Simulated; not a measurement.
# Dy2Pt4, r2SCAN +U: a self-consistent calculation at fixed positions

Program: an electronic-structure code (development build), plane waves with its own PAW datasets. The cell is a known structure type with other elements put in, at an estimated volume. It was generated, and needn't be a real material.

## Input

Lengths are in Å, energies in eV and positions fractional. Keys for the starting density, mixing and convergence are left out.

```yaml
crystal:
  lattice:
    - [-2.23557961, 3.44327941, 3.91469498]
    - [4.47116023, 0.0, 0.0]
    - [2.23557961, 3.44327941, -3.91469498]
  atoms:
    - { symbol: Dy, position: [0.8, 0.55, 0.7], spin: 5.0 }
    - { symbol: Dy, position: [0.2, 0.45, 0.3], spin: -5.0 }
    - { symbol: Pt, position: [0.22, 0.17, 0.88] }
    - { symbol: Pt, position: [0.62, 0.17, 0.28] }
    - { symbol: Pt, position: [0.78, 0.83, 0.12] }
    - { symbol: Pt, position: [0.38, 0.83, 0.72] }
kpoints:
  mp_grid: { grid: [4, 5, 4], shift: [0.0, 0.5, 0.0] }
magnetization:
  spin_polarized: true
scf:
  occupations: { method: fermi_dirac }
hamiltonian:
  pseudopotentials: { kind: paw }
  xc: r2scan
  hubbard:
    projectors: all-electron-ortho-atomic
    sites: [{ species: Dy, l: f, u_eff: 4.95 }]
basis:
  ecutwfc: 500
```

## Result

- Free energy: -71388.9648 eV per cell, -11898.1608 eV per atom (its zero depends on the PAW datasets)
- Energy extrapolated to zero smearing: -71388.8883 eV per cell
- Valence electrons: 112
- k-points at the start of the run: 27
- Spin: collinear
- Total spin moment of the cell: about 0.0 μB

Electrons near each atom are the smooth valence density's integral over a sphere (radii in Å: Dy 1.40, Pt 1.40). The spheres may overlap, only waves up to 11 Å⁻¹ are summed, and the values aren't ionic charges. The spin moments are the program's own, from other spheres that don't overlap.

| Atom | Electrons | Spin moment, μB |
|---|---|---|
| Dy 1 | 17.63 | 5.06 |
| Dy 2 | 17.63 | -5.06 |
| Pt 3 | 17.16 | 0.00 |
| Pt 4 | 17.16 | 0.00 |
| Pt 5 | 17.16 | 0.00 |
| Pt 6 | 17.16 | 0.00 |

Long-wave Fourier components of the smooth valence density, as its integral over the cell times exp(-iG·r), in electrons:

| h k l | d, Å | Re | Im |
|---|---|---|---|
| 0 0 1 | 5.171 | 6.08 | 0.00 |
| 1 0 0 | 5.171 | -6.08 | 0.00 |
| 1 0 -1 | 3.915 | -4.80 | 0.00 |
| 0 1 0 | 3.883 | -2.20 | 0.00 |
| 1 -1 -1 | 3.883 | -2.20 | 0.00 |
| 1 0 1 | 3.443 | 12.3 | 0.00 |
| 0 1 -1 | 2.708 | 23.7 | 0.00 |
| 1 1 0 | 2.708 | -23.7 | 0.00 |
| 1 -1 -2 | 2.708 | 23.7 | 0.00 |
| 2 -1 -1 | 2.708 | -23.7 | 0.00 |
| 0 0 2 | 2.586 | -34.1 | 0.00 |
| 2 0 0 | 2.586 | -34.1 | 0.00 |
| 0 1 2 | 2.576 | 35.4 | 0.00 |
| 1 1 1 | 2.576 | 35.4 | 0.00 |

This state isn't known to be the ground state. An open f shell has many self-consistent states, and a run often ends in a higher one.
